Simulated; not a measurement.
# Pd8I4, PBE: a self-consistent calculation at fixed positions

Program: an electronic-structure code (development build), plane waves with its own PAW datasets. The cell is a known structure type with other elements put in, then strained and with its atoms displaced. It was generated, and needn't be a real material.

## Input

Lengths are in Å, energies in eV and positions fractional. Keys for the starting density, mixing and convergence are left out.

```yaml
crystal:
  lattice:
    - [6.38582, -0.152574, 0.103333]
    - [-0.152574, 6.399562, -0.131819]
    - [0.103333, -0.131819, 6.240444]
  atoms:
    - { symbol: Pd, position: [0.977138, 0.014911, 0.988151] }
    - { symbol: Pd, position: [0.508392, 0.049229, 0.497937] }
    - { symbol: Pd, position: [0.51833, 0.533914, 0.984182] }
    - { symbol: Pd, position: [0.001514, 0.507905, 0.457981] }
    - { symbol: Pd, position: [0.62877, 0.599085, 0.627072] }
    - { symbol: Pd, position: [0.87501, 0.386887, 0.107848] }
    - { symbol: Pd, position: [0.144697, 0.863352, 0.425549] }
    - { symbol: Pd, position: [0.392827, 0.134992, 0.875482] }
    - { symbol: I, position: [0.369142, 0.375729, 0.400528] }
    - { symbol: I, position: [0.108793, 0.622189, 0.889614] }
    - { symbol: I, position: [0.895333, 0.078589, 0.579061] }
    - { symbol: I, position: [0.596418, 0.87458, 0.069223] }
kpoints:
  mp_grid: { grid: [3, 3, 3], shift: [0.0, 0.5, 0.5] }
magnetization:
  spin_polarized: false
scf:
  occupations: { method: methfessel_paxton, width: 0.0961 }
  lower_state_search: "off"
hamiltonian:
  pseudopotentials: { kind: paw }
  xc: pbe
basis:
  ecutwfc: 420
```

## Result

- Free energy: -85827.9216 eV per cell, -7152.3268 eV per atom (its zero depends on the PAW datasets)
- Energy extrapolated to zero smearing: -85827.9212 eV per cell
- Valence electrons: 212
- k-points at the start of the run: 14
- Spin: not polarised

Electrons near each atom are the smooth valence density's integral over a sphere (radii in Å: Pd 1.40, I 1.40). The spheres may overlap, only waves up to 11 Å⁻¹ are summed, and the values aren't ionic charges.

| Atom | Electrons |
|---|---|
| Pd 1 | 17.33 |
| Pd 2 | 17.54 |
| Pd 3 | 17.71 |
| Pd 4 | 17.50 |
| Pd 5 | 17.33 |
| Pd 6 | 17.36 |
| Pd 7 | 17.49 |
| Pd 8 | 17.28 |
| I 9 | 15.24 |
| I 10 | 15.12 |
| I 11 | 15.29 |
| I 12 | 15.37 |

Long-wave Fourier components of the smooth valence density, as its integral over the cell times exp(-iG·r), in electrons:

| h k l | d, Å | Re | Im |
|---|---|---|---|
| 0 1 0 | 6.390 | -2.27 | 0.11 |
| 1 0 0 | 6.378 | -1.50 | 2.48 |
| 0 0 1 | 6.234 | -1.41 | 5.56 |
| 1 -1 0 | 4.623 | -0.71 | -8.12 |
| 0 1 -1 | 4.556 | 0.77 | -2.63 |
| 1 0 1 | 4.529 | -5.62 | -0.02 |
| 1 1 0 | 4.412 | -0.63 | 0.45 |
| 1 0 -1 | 4.390 | -3.13 | 17.5 |
| 0 1 1 | 4.375 | -6.66 | 7.76 |
| 1 -1 1 | 3.810 | 14.7 | 25.0 |
| 1 -1 -1 | 3.624 | 4.96 | -1.66 |
| 1 1 -1 | 3.612 | 8.98 | -14.3 |
| 1 1 1 | 3.591 | 3.98 | -9.69 |
| 0 2 0 | 3.195 | 54.0 | -13.4 |

This state isn't known to be the ground state.
